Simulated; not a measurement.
# Bi2YIH4, HSE06: a self-consistent calculation at fixed positions

Program: an electronic-structure code (development build), plane waves with its own PAW datasets. The cell is a known structure type with other elements put in, at an estimated volume. It was generated, and needn't be a real material.

## Input

Lengths are in Å, energies in eV and positions fractional. Keys for the starting density, mixing and convergence are left out.

```yaml
crystal:
  lattice:
    - [3.88844, 0.0, 0.0]
    - [0.0, 3.88844, 0.0]
    - [0.0, 0.0, 9.529307]
  atoms:
    - { symbol: Bi, position: [0.5, 0.5, 0.7414] }
    - { symbol: Bi, position: [0.5, 0.5, 0.2586] }
    - { symbol: "Y", position: [0.0, 0.0, 0.0] }
    - { symbol: I, position: [0.0, 0.0, 0.5] }
    - { symbol: H, position: [0.5, 0.0, 0.858] }
    - { symbol: H, position: [0.0, 0.5, 0.858] }
    - { symbol: H, position: [0.5, 0.0, 0.142] }
    - { symbol: H, position: [0.0, 0.5, 0.142] }
kpoints:
  mp_grid: { grid: [3, 3, 1], shift: [0, 0, 0] }
magnetization:
  spin_polarized: false
scf:
  occupations: { method: fermi_dirac }
hamiltonian:
  pseudopotentials: { kind: paw }
  xc: hse06
basis:
  ecutwfc: 420
```

## Result

The hybrid ran on the mesh above. Its free energy and density were then corrected to a 5×5×2 mesh, by adding the change that a PBE run showed between the two meshes.

- Free energy: -36232.2814 eV per cell, -4529.0352 eV per atom (its zero depends on the PAW datasets)
- Valence electrons: 62
- k-points at the start of the run: 3
- Spin: not polarised

Electrons near each atom are the smooth valence density's integral over a sphere (radii in Å: Bi 1.40, Y 1.40, I 1.40, H 0.66). The spheres may overlap, only waves up to 11 Å⁻¹ are summed, and the values aren't ionic charges.

| Atom | Electrons |
|---|---|
| Bi 1 | 12.71 |
| Bi 2 | 12.71 |
| Y 3 | 8.77 |
| I 4 | 15.09 |
| H 5 | 0.63 |
| H 6 | 0.63 |
| H 7 | 0.63 |
| H 8 | 0.63 |

Long-wave Fourier components of the smooth valence density, as its integral over the cell times exp(-iG·r), in electrons:

| h k l | d, Å | Re | Im |
|---|---|---|---|
| 0 0 1 | 9.529 | -5.14 | 0.00 |
| 0 0 2 | 4.765 | -1.61 | 0.00 |
| 0 1 0 | 3.888 | -0.98 | 0.00 |
| 1 0 0 | 3.888 | -0.98 | 0.00 |
| 0 1 1 | 3.600 | -4.51 | 0.00 |
| 0 1 -1 | 3.600 | -4.51 | 0.00 |
| 1 0 1 | 3.600 | -4.51 | 0.00 |
| 1 0 -1 | 3.600 | -4.51 | 0.00 |
| 0 0 3 | 3.176 | -4.95 | 0.00 |
| 0 1 2 | 3.013 | 31.0 | 0.00 |
| 0 1 -2 | 3.013 | 31.0 | 0.00 |
| 1 0 2 | 3.013 | 31.0 | 0.00 |
| 1 0 -2 | 3.013 | 31.0 | 0.00 |
| 1 1 0 | 2.749 | 25.7 | 0.00 |

This state isn't known to be the ground state.
